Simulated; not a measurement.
# O4Al2Rb2, PBE: a self-consistent calculation at fixed positions

Program: an electronic-structure code (development build), plane waves with its own PAW datasets. The cell is strained, with displaced atoms. It was generated, and needn't be a real material.

## Input

Lengths are in Å, energies in eV and positions fractional. Keys for the starting density, mixing and convergence are left out.

```yaml
crystal:
  lattice:
    - [0.010193, 3.934423, 3.975877]
    - [4.004374, 0.023273, 3.962797]
    - [4.003308, 3.920277, 0.024339]
  atoms:
    - { symbol: O, position: [0.104024, 0.134164, 0.121212] }
    - { symbol: O, position: [0.632507, 0.131927, 0.121278] }
    - { symbol: O, position: [0.109515, 0.133405, 0.634173] }
    - { symbol: O, position: [0.088908, 0.632883, 0.11595] }
    - { symbol: Al, position: [0.00414, 0.015534, 0.994355] }
    - { symbol: Al, position: [0.275532, 0.243861, 0.234331] }
    - { symbol: Rb, position: [0.489738, 0.499559, 0.521722] }
    - { symbol: Rb, position: [0.734639, 0.763383, 0.759799] }
kpoints:
  mp_grid: { grid: [4, 4, 4], shift: [0.0, 0.5, 0.5] }
magnetization:
  spin_polarized: false
scf:
  occupations: { method: cold, width: 0.0163 }
  lower_state_search: "off"
hamiltonian:
  pseudopotentials: { kind: paw }
  xc: pbe
basis:
  ecutwfc: 420
```

## Result

- Free energy: -9888.3955 eV per cell, -1236.0494 eV per atom (its zero depends on the PAW datasets)
- Energy extrapolated to zero smearing: -9888.3955 eV per cell
- Valence electrons: 48
- k-points at the start of the run: 32
- Spin: not polarised

Electrons near each atom are the smooth valence density's integral over a sphere (radii in Å: O 0.95, Al 1.40, Rb 1.40). The spheres may overlap, only waves up to 11 Å⁻¹ are summed, and the values aren't ionic charges.

| Atom | Electrons |
|---|---|
| O 1 | 5.88 |
| O 2 | 5.90 |
| O 3 | 5.84 |
| O 4 | 5.80 |
| Al 5 | 5.81 |
| Al 6 | 4.49 |
| Rb 7 | 7.47 |
| Rb 8 | 7.48 |

Long-wave Fourier components of the smooth valence density, as the integral over the cell of the density times exp(-iG·r), in electrons:

| h k l | d, Å | Re | Im |
|---|---|---|---|
| 1 1 1 | 4.591 | 2.48 | 3.46 |
| 1 0 0 | 4.576 | 4.10 | -1.37 |
| 0 1 0 | 4.555 | 3.15 | -3.57 |
| 0 0 1 | 4.553 | 4.22 | -1.48 |
| 0 1 1 | 3.999 | 0.29 | -0.12 |
| 1 1 0 | 3.957 | 0.17 | 0.21 |
| 1 0 1 | 3.916 | 2.23 | -0.27 |
| 1 2 1 | 2.817 | 8.25 | -2.63 |
| 1 0 -1 | 2.809 | 8.01 | 2.06 |
| 1 1 2 | 2.801 | 7.90 | -0.34 |
| 2 1 1 | 2.797 | 7.75 | 1.83 |
| 1 -1 0 | 2.795 | 8.09 | 1.14 |
| 0 1 -1 | 2.770 | 8.01 | 0.14 |
| 1 2 2 | 2.410 | -8.28 | 7.93 |

This state isn't known to be the ground state.
